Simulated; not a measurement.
# Si4Ho2, r2SCAN: a self-consistent calculation at fixed positions

Program: an electronic-structure code (development build), plane waves with its own PAW datasets. The cell is a slab in vacuum. It was generated, and needn't be a real material.

## Input

Lengths are in Å, energies in eV and positions fractional. Keys for the starting density, mixing and convergence are left out.

```yaml
crystal:
  lattice:
    - [3.658097, 0.0, 0.0]
    - [0.059834, -4.267669, 0.0]
    - [0.0, 0.0, 22.19778466]
  atoms:
    - { symbol: Si, position: [0.562434, 0.485525, 0.42683779] }
    - { symbol: Si, position: [0.072105, 0.485995, 0.56769093] }
    - { symbol: Si, position: [0.066159, 0.479965, 0.47212298] }
    - { symbol: Si, position: [0.570488, 0.494818, 0.61707891] }
    - { symbol: Ho, position: [0.085075, 0.00126, 0.3829211] }
    - { symbol: Ho, position: [0.607424, 0.957351, 0.52544504] }
kpoints:
  mp_grid: { grid: [5, 4, 1], shift: [0.0, 0.0, 0.0] }
magnetization:
  spin_polarized: false
scf:
  occupations: { method: fermi_dirac }
hamiltonian:
  pseudopotentials: { kind: paw }
  xc: r2scan
efield:
  axis: 3
  dipole_correction: true
basis:
  ecutwfc: 500
```

## Result

- Free energy: -25211.3316 eV per cell, -4201.8886 eV per atom (its zero depends on the PAW datasets)
- Energy extrapolated to zero smearing: -25210.9520 eV per cell
- Valence electrons: 58
- k-points at the start of the run: 11
- Spin: not polarised

Electrons near each atom are the smooth valence density's integral over a sphere (radii in Å: Si 1.40, Ho 1.40). The spheres may overlap, only waves up to 11 Å⁻¹ are summed, and the values aren't ionic charges.

| Atom | Electrons |
|---|---|
| Si 1 | 3.98 |
| Si 2 | 4.12 |
| Si 3 | 4.31 |
| Si 4 | 3.60 |
| Ho 5 | 18.99 |
| Ho 6 | 19.07 |

Long-wave Fourier components of the smooth valence density, as its integral over the cell times exp(-iG·r), in electrons:

| h k l | d, Å | Re | Im |
|---|---|---|---|
| 0 0 1 | 22.198 | -49.7 | -8.77 |
| 0 0 2 | 11.099 | 29.6 | 11.5 |
| 0 0 3 | 7.399 | -8.17 | -5.84 |
| 0 0 4 | 5.549 | -4.91 | -5.78 |
| 0 0 5 | 4.440 | 6.11 | 17.8 |
| 0 1 0 | 4.268 | 23.5 | 3.50 |
| 0 1 1 | 4.191 | -20.9 | -12.8 |
| 0 1 -1 | 4.191 | -19.3 | 5.72 |
| 0 1 2 | 3.983 | 13.2 | 15.7 |
| 0 1 -2 | 3.983 | 10.2 | -8.53 |
| 0 0 6 | 3.700 | 1.33 | -24.6 |
| 0 1 3 | 3.697 | -4.83 | -9.60 |
| 0 1 -3 | 3.697 | -0.64 | 2.60 |
| 1 0 0 | 3.658 | 1.06 | 1.80 |

This state isn't known to be the ground state.
